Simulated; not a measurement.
# W2BiCuO8, PBE: a self-consistent calculation at fixed positions

Program: an electronic-structure code (development build), plane waves with its own PAW datasets. The cell is disordered. It was generated, and needn't be a real material.

## Input

Lengths are in Å, energies in eV and positions fractional. Keys for the starting density, mixing and convergence are left out.

```yaml
crystal:
  lattice:
    - [5.204406, -0.360316, 0.997833]
    - [-0.254288, 5.126872, 0.000591]
    - [0.013726, 0.654805, 5.961003]
  atoms:
    - { symbol: W, position: [0.031603, 0.244207, 0.557894] }
    - { symbol: W, position: [0.026263, 0.650612, 0.131455] }
    - { symbol: Bi, position: [0.517649, 0.449041, 0.729829] }
    - { symbol: Cu, position: [0.518329, 0.821592, 0.25894] }
    - { symbol: O, position: [0.82906, 0.799605, 0.80017] }
    - { symbol: O, position: [0.233433, 0.896427, 0.754222] }
    - { symbol: O, position: [0.579144, 0.01358, 0.886933] }
    - { symbol: O, position: [0.218312, 0.224836, 0.092387] }
    - { symbol: O, position: [0.556207, 0.023731, 0.580138] }
    - { symbol: O, position: [0.80958, 0.810874, 0.493402] }
    - { symbol: O, position: [0.850648, 0.168848, 0.192622] }
    - { symbol: O, position: [0.134974, 0.739727, 0.51422] }
kpoints:
  mp_grid: { grid: [4, 4, 3], shift: [0.5, 0.0, 0.0] }
magnetization:
  spin_polarized: false
scf:
  occupations: { method: fermi_dirac }
  lower_state_search: "off"
hamiltonian:
  pseudopotentials: { kind: paw }
  xc: pbe
basis:
  ecutwfc: 420
```

## Result

- Free energy: -44297.6363 eV per cell, -3691.4697 eV per atom (its zero depends on the PAW datasets)
- Energy extrapolated to zero smearing: -44297.4560 eV per cell
- Valence electrons: 110
- k-points at the start of the run: 24
- Spin: not polarised

Electrons near each atom are the smooth valence density's integral over a sphere (radii in Å: W 1.40, Bi 1.40, Cu 1.40, O 0.95). The spheres may overlap, only waves up to 11 Å⁻¹ are summed, and the values aren't ionic charges.

| Atom | Electrons |
|---|---|
| W 1 | 11.75 |
| W 2 | 11.70 |
| Bi 3 | 12.67 |
| Cu 4 | 18.21 |
| O 5 | 5.42 |
| O 6 | 5.39 |
| O 7 | 5.36 |
| O 8 | 5.34 |
| O 9 | 5.40 |
| O 10 | 5.45 |
| O 11 | 5.33 |
| O 12 | 5.40 |

Long-wave Fourier components of the smooth valence density, as the integral over the cell of the density times exp(-iG·r), in electrons:

| h k l | d, Å | Re | Im |
|---|---|---|---|
| 0 0 1 | 5.845 | -8.61 | -0.70 |
| 1 0 0 | 5.172 | -4.17 | 3.19 |
| 0 1 0 | 5.053 | 12.1 | 17.0 |
| 1 0 1 | 4.318 | -1.76 | -4.95 |
| 0 1 1 | 4.103 | 9.56 | -3.99 |
| 1 -1 0 | 3.896 | -3.92 | 13.0 |
| 0 1 -1 | 3.593 | -14.4 | 3.34 |
| 1 0 -1 | 3.543 | -2.15 | 0.37 |
| 1 1 0 | 3.386 | -12.3 | -2.78 |
| 1 -1 1 | 3.312 | 16.5 | 6.56 |
| 1 1 1 | 3.254 | -14.4 | 18.1 |
| 1 -1 -1 | 3.176 | -19.8 | -19.2 |
| 0 0 2 | 2.922 | -14.8 | -15.6 |
| 1 0 2 | 2.790 | 16.2 | -16.6 |

This state isn't known to be the ground state.
